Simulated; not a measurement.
# KCd4P3, revPBE: a self-consistent calculation at fixed positions

Program: an electronic-structure code (development build), plane waves with its own PAW datasets. The cell matches entry 4326069 of the Crystallography Open Database, at 1.029 times its volume per atom.

## Input

Lengths are in Å, energies in eV and positions fractional. Keys for the starting density, mixing and convergence are left out.

```yaml
crystal:
  lattice:
    - [2.19768047, 1.26883309, 11.90734515]
    - [-2.19768047, 1.26883309, 11.90734515]
    - [0.0, -2.53766619, 11.90734515]
  atoms:
    - { symbol: K, position: [0.5, 0.5, 0.5] }
    - { symbol: Cd, position: [0.09027, 0.09027, 0.09027] }
    - { symbol: Cd, position: [0.90973, 0.90973, 0.90973] }
    - { symbol: Cd, position: [0.30177, 0.30177, 0.30177] }
    - { symbol: Cd, position: [0.69823, 0.69823, 0.69823] }
    - { symbol: P, position: [0.22904, 0.22904, 0.22904] }
    - { symbol: P, position: [0.77096, 0.77096, 0.77096] }
    - { symbol: P, position: [0.0, 0.0, 0.0] }
kpoints:
  mp_grid: { grid: [5, 5, 5], shift: [0.5, 0.5, 0.5] }
magnetization:
  spin_polarized: false
scf:
  occupations: { method: fermi_dirac }
  lower_state_search: "off"
hamiltonian:
  pseudopotentials: { kind: paw }
  xc: revpbe
basis:
  ecutwfc: 420
```

## Result

- Free energy: -36857.8631 eV per cell, -4607.2329 eV per atom (its zero depends on the PAW datasets)
- Energy extrapolated to zero smearing: -36857.8555 eV per cell
- Valence electrons: 104
- k-points at the start of the run: 19
- Spin: not polarised

Electrons near each atom are the smooth valence density's integral over a sphere (radii in Å: K 1.40, Cd 1.40, P 1.39). The spheres may overlap, only waves up to 11 Å⁻¹ are summed, and the values aren't ionic charges.

| Atom | Electrons |
|---|---|
| K 1 | 7.85 |
| Cd 2 | 18.77 |
| Cd 3 | 18.77 |
| Cd 4 | 18.69 |
| Cd 5 | 18.69 |
| P 6 | 4.51 |
| P 7 | 4.51 |
| P 8 | 4.40 |

Long-wave Fourier components of the smooth valence density, as its integral over the cell times exp(-iG·r), in electrons:

| h k l | d, Å | Re | Im |
|---|---|---|---|
| 1 1 1 | 11.907 | 19.6 | 0.00 |
| 2 2 2 | 5.954 | -15.4 | 0.00 |
| 3 3 3 | 3.969 | 7.46 | 0.00 |
| 1 0 0 | 3.785 | 13.5 | 0.00 |
| 0 0 1 | 3.785 | 13.5 | 0.00 |
| 0 1 0 | 3.785 | 13.5 | 0.00 |
| 0 1 1 | 3.723 | -7.88 | 0.00 |
| 1 0 1 | 3.723 | -7.88 | 0.00 |
| 1 1 0 | 3.723 | -7.88 | 0.00 |
| 2 1 1 | 3.502 | 1.29 | 0.00 |
| 1 2 1 | 3.502 | 1.29 | 0.00 |
| 1 1 2 | 3.502 | 1.29 | 0.00 |
| 2 1 2 | 3.359 | -56.7 | 0.00 |
| 1 2 2 | 3.359 | -56.7 | 0.00 |

This state isn't known to be the ground state.
